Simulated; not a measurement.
# Pd4B4, PBE: a self-consistent calculation at fixed positions

Program: an electronic-structure code (development build), plane waves with its own PAW datasets. The cell is a known structure type with other elements put in, at an estimated volume. It was generated, and needn't be a real material.

## Input

Lengths are in Å, energies in eV and positions fractional. Keys for the starting density, mixing and convergence are left out.

```yaml
crystal:
  lattice:
    - [4.85169868, 0.0, 0.0]
    - [0.0, 3.12381075, 0.0]
    - [0.0, 0.0, 5.25875652]
  atoms:
    - { symbol: Pd, position: [0.00785, 0.25, 0.18731], spin: 1, spin_axis: [0.73418, -0.42587, -0.52879] }
    - { symbol: Pd, position: [0.49215, 0.75, 0.68731], spin: 1, spin_axis: [0.0292, -0.73085, -0.68191] }
    - { symbol: Pd, position: [0.50785, 0.25, 0.31269], spin: 1, spin_axis: [-0.59385, -0.40323, 0.69624] }
    - { symbol: Pd, position: [0.99215, 0.75, 0.81269], spin: 1, spin_axis: [0.45676, -0.44138, -0.77237] }
    - { symbol: B, position: [0.32152, 0.75, 0.08166] }
    - { symbol: B, position: [0.17848, 0.25, 0.58166] }
    - { symbol: B, position: [0.82152, 0.75, 0.41834] }
    - { symbol: B, position: [0.67848, 0.25, 0.91834] }
kpoints:
  mp_grid: { grid: [4, 6, 4], shift: [0.5, 0.0, 0.5] }
magnetization:
  noncollinear: true
  spin_orbit: false
scf:
  occupations: { method: fermi_dirac }
hamiltonian:
  pseudopotentials: { kind: paw }
  xc: pbe
basis:
  ecutwfc: 420
```

## Result

- Free energy: -28511.2626 eV per cell, -3563.9078 eV per atom (its zero depends on the PAW datasets)
- Energy extrapolated to zero smearing: -28511.2038 eV per cell
- Valence electrons: 84
- k-points at the start of the run: 64
- Spin: spinor wavefunctions, with every site's spin moment under 0.01 μB

Electrons near each atom are the smooth valence density's integral over a sphere (radii in Å: Pd 1.40, B 1.15). The spheres may overlap, only waves up to 11 Å⁻¹ are summed, and the values aren't ionic charges.

| Atom | Electrons |
|---|---|
| Pd 1 | 18.13 |
| Pd 2 | 18.13 |
| Pd 3 | 18.13 |
| Pd 4 | 18.13 |
| B 5 | 2.96 |
| B 6 | 2.96 |
| B 7 | 2.96 |
| B 8 | 2.96 |

Long-wave Fourier components of the smooth valence density, as its integral over the cell times exp(-iG·r), in electrons:

| h k l | d, Å | Re | Im |
|---|---|---|---|
| 1 0 1 | 3.566 | 17.4 | 0.00 |
| 1 0 -1 | 3.566 | 17.4 | 0.00 |
| 0 1 1 | 2.686 | -36.7 | 0.00 |
| 0 1 -1 | 2.686 | 36.7 | 0.00 |
| 0 0 2 | 2.629 | -26.9 | 0.00 |
| 2 0 0 | 2.426 | 35.5 | 0.00 |
| 1 1 1 | 2.350 | 1.79 | 0.00 |
| 1 1 -1 | 2.350 | 1.79 | 0.00 |
| 1 -1 1 | 2.350 | -1.79 | 0.00 |
| 1 -1 -1 | 2.350 | -1.79 | 0.00 |
| 1 0 2 | 2.312 | -3.49 | 0.00 |
| 1 0 -2 | 2.312 | 3.49 | 0.00 |
| 2 0 1 | 2.203 | -2.04 | 0.00 |
| 2 0 -1 | 2.203 | 2.04 | 0.00 |

This state isn't known to be the ground state.
